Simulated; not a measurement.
# Mn2V2O6, PBE +U: a self-consistent calculation at fixed positions

Program: an electronic-structure code (development build), plane waves with its own PAW datasets. The cell is a known structure type with other elements put in, at an estimated volume. It was generated, and needn't be a real material.

## Input

Lengths are in Å, energies in eV and positions fractional. Keys for the starting density, mixing and convergence are left out.

```yaml
crystal:
  lattice:
    - [5.09448163, 0.0, 0.0]
    - [-2.54724082, 4.41195261, 0.0]
    - [0.0, -2.94129874, 4.72101659]
  atoms:
    - { symbol: Mn, position: [0.3602, 0.7204, 0.0806], spin: 4.5 }
    - { symbol: Mn, position: [0.6398, 0.2796, 0.9194], spin: 4.5 }
    - { symbol: V, position: [0.1478, 0.2956, 0.4434], spin: 2.0 }
    - { symbol: V, position: [0.8522, 0.7044, 0.5566], spin: 2.0 }
    - { symbol: O, position: [0.5626, 0.5144, 0.7278] }
    - { symbol: O, position: [0.2134, 0.776, 0.7278] }
    - { symbol: O, position: [0.9518, 0.1652, 0.7278] }
    - { symbol: O, position: [0.4374, 0.4856, 0.2722] }
    - { symbol: O, position: [0.7866, 0.224, 0.2722] }
    - { symbol: O, position: [0.0482, 0.8348, 0.2722] }
kpoints:
  mp_grid: { grid: [4, 5, 4], shift: [0.0, 0.5, 0.0] }
magnetization:
  spin_polarized: true
scf:
  occupations: { method: fermi_dirac }
hamiltonian:
  pseudopotentials: { kind: paw }
  xc: pbe
  hubbard:
    projectors: all-electron-ortho-atomic
    sites:
      - { species: Mn, l: d, u_eff: 1.68 }
      - { species: V, l: d, u_eff: 1.49 }
      - { species: O, l: p, u_eff: 0.0 }
    v: [{ species: [Mn, O], l: [d, p], v: 0.89, r_cut: 2.505 }]
basis:
  ecutwfc: 420
```

## Result

- Free energy: -17028.7081 eV per cell, -1702.8708 eV per atom (its zero depends on the PAW datasets)
- Energy extrapolated to zero smearing: -17028.6536 eV per cell
- Valence electrons: 92
- k-points at the start of the run: 42
- Spin: collinear
- Total spin moment of the cell: about 12.0 μB

Electrons near each atom are the smooth valence density's integral over a sphere (radii in Å: Mn 1.40, V 1.40, O 0.95). The spheres may overlap, only waves up to 11 Å⁻¹ are summed, and the values aren't ionic charges. The spin moments are the program's own, from other spheres that don't overlap.

| Atom | Electrons | Spin moment, μB |
|---|---|---|
| Mn 1 | 14.21 | 3.94 |
| Mn 2 | 14.21 | 3.94 |
| V 3 | 13.36 | 1.05 |
| V 4 | 13.36 | 1.05 |
| O 5 | 5.74 | 0.01 |
| O 6 | 5.74 | 0.01 |
| O 7 | 5.74 | 0.01 |
| O 8 | 5.74 | 0.01 |
| O 9 | 5.74 | 0.01 |
| O 10 | 5.74 | 0.01 |

Long-wave Fourier components of the smooth valence density, as the integral over the cell of the density times exp(-iG·r), in electrons:

| h k l | d, Å | Re | Im |
|---|---|---|---|
| 0 0 1 | 4.721 | -2.09 | 0.00 |
| 1 0 0 | 4.212 | -0.74 | 0.00 |
| 0 1 -1 | 4.212 | -0.74 | 0.00 |
| 1 -1 0 | 4.212 | -0.74 | 0.00 |
| 1 0 -1 | 3.745 | -12.8 | 0.00 |
| 0 1 0 | 3.745 | -12.8 | 0.00 |
| 1 -1 1 | 3.745 | -12.8 | 0.00 |
| 0 1 -2 | 2.761 | -29.0 | 0.00 |
| 1 0 1 | 2.761 | -29.0 | 0.00 |
| 1 -1 -1 | 2.761 | -29.0 | 0.00 |
| 1 1 -1 | 2.547 | 21.8 | 0.00 |
| 2 -1 0 | 2.547 | 21.8 | 0.00 |
| 1 -2 1 | 2.547 | 21.8 | 0.00 |
| 1 0 -2 | 2.384 | 3.37 | 0.00 |

A later search on this cell and these settings reached a state 4.2 meV per atom lower, so the state above isn't the ground state.
